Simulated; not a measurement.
# BaNiY2O4, PBE: a self-consistent calculation at fixed positions

Program: an electronic-structure code (development build), plane waves with its own PAW datasets. The cell is a crystal's, with a point defect. It was generated, and needn't be a real material.

## Input

Lengths are in Å, energies in eV and positions fractional. Keys for the starting density, mixing and convergence are left out.

```yaml
crystal:
  lattice:
    - [0.005201, 5.841477, 0.005737]
    - [3.802626, 0.003394, -0.007517]
    - [1.915223, 2.916804, -5.716264]
  atoms:
    - { symbol: Ba, position: [0.012737, 0.958538, 0.000956] }
    - { symbol: Ni, position: [0.462945, 0.481038, 0.026587] }
    - { symbol: "Y", position: [0.692882, 0.203797, 0.580754] }
    - { symbol: "Y", position: [0.299385, 0.753345, 0.41517] }
    - { symbol: O, position: [0.100428, 0.321974, 0.320753] }
    - { symbol: O, position: [0.621447, 0.311973, 0.292275] }
    - { symbol: O, position: [0.890675, 0.650457, 0.723818] }
    - { symbol: O, position: [0.506851, 0.032601, 0.002544] }
kpoints:
  mp_grid: { grid: [4, 5, 3], shift: [0.0, 0.0, 0.5] }
magnetization:
  spin_polarized: false
scf:
  occupations: { method: fermi_dirac }
hamiltonian:
  pseudopotentials: { kind: paw }
  xc: pbe
total_charge: -2
basis:
  ecutwfc: 420
```

## Result

- Free energy: -21740.1039 eV per cell, -2717.5130 eV per atom (its zero depends on the PAW datasets)
- Energy extrapolated to zero smearing: -21740.0254 eV per cell
- Valence electrons: 76
- k-points at the start of the run: 31
- Spin: not polarised

Electrons near each atom are the smooth valence density's integral over a sphere (radii in Å: Ba 1.40, Ni 1.38, Y 1.40, O 0.95). The spheres may overlap, only waves up to 11 Å⁻¹ are summed, and the values aren't ionic charges.

| Atom | Electrons |
|---|---|
| Ba 1 | 7.56 |
| Ni 2 | 18.26 |
| Y 3 | 9.25 |
| Y 4 | 9.10 |
| O 5 | 5.72 |
| O 6 | 5.72 |
| O 7 | 5.64 |
| O 8 | 5.79 |

Long-wave Fourier components of the smooth valence density, as its integral over the cell times exp(-iG·r), in electrons:

| h k l | d, Å | Re | Im |
|---|---|---|---|
| 0 0 1 | 5.715 | 9.21 | -7.85 |
| 1 0 0 | 5.206 | -15.4 | -0.15 |
| 1 0 1 | 5.197 | -22.2 | 2.33 |
| 0 1 1 | 3.612 | -11.6 | 4.78 |
| 0 1 0 | 3.604 | -10.5 | -6.26 |
| 1 0 -1 | 3.194 | -4.38 | -9.05 |
| 1 1 1 | 3.189 | 1.98 | -2.01 |
| 1 0 2 | 3.188 | -8.92 | -1.95 |
| 1 -1 0 | 3.184 | 1.32 | -3.53 |
| 2 0 1 | 2.921 | 17.2 | 5.40 |
| 0 0 2 | 2.858 | 14.3 | -0.30 |
| 1 1 2 | 2.788 | 24.0 | 2.57 |
| 1 -1 -1 | 2.787 | 14.4 | -0.16 |
| 1 1 0 | 2.783 | 15.6 | 8.29 |

This state isn't known to be the ground state.
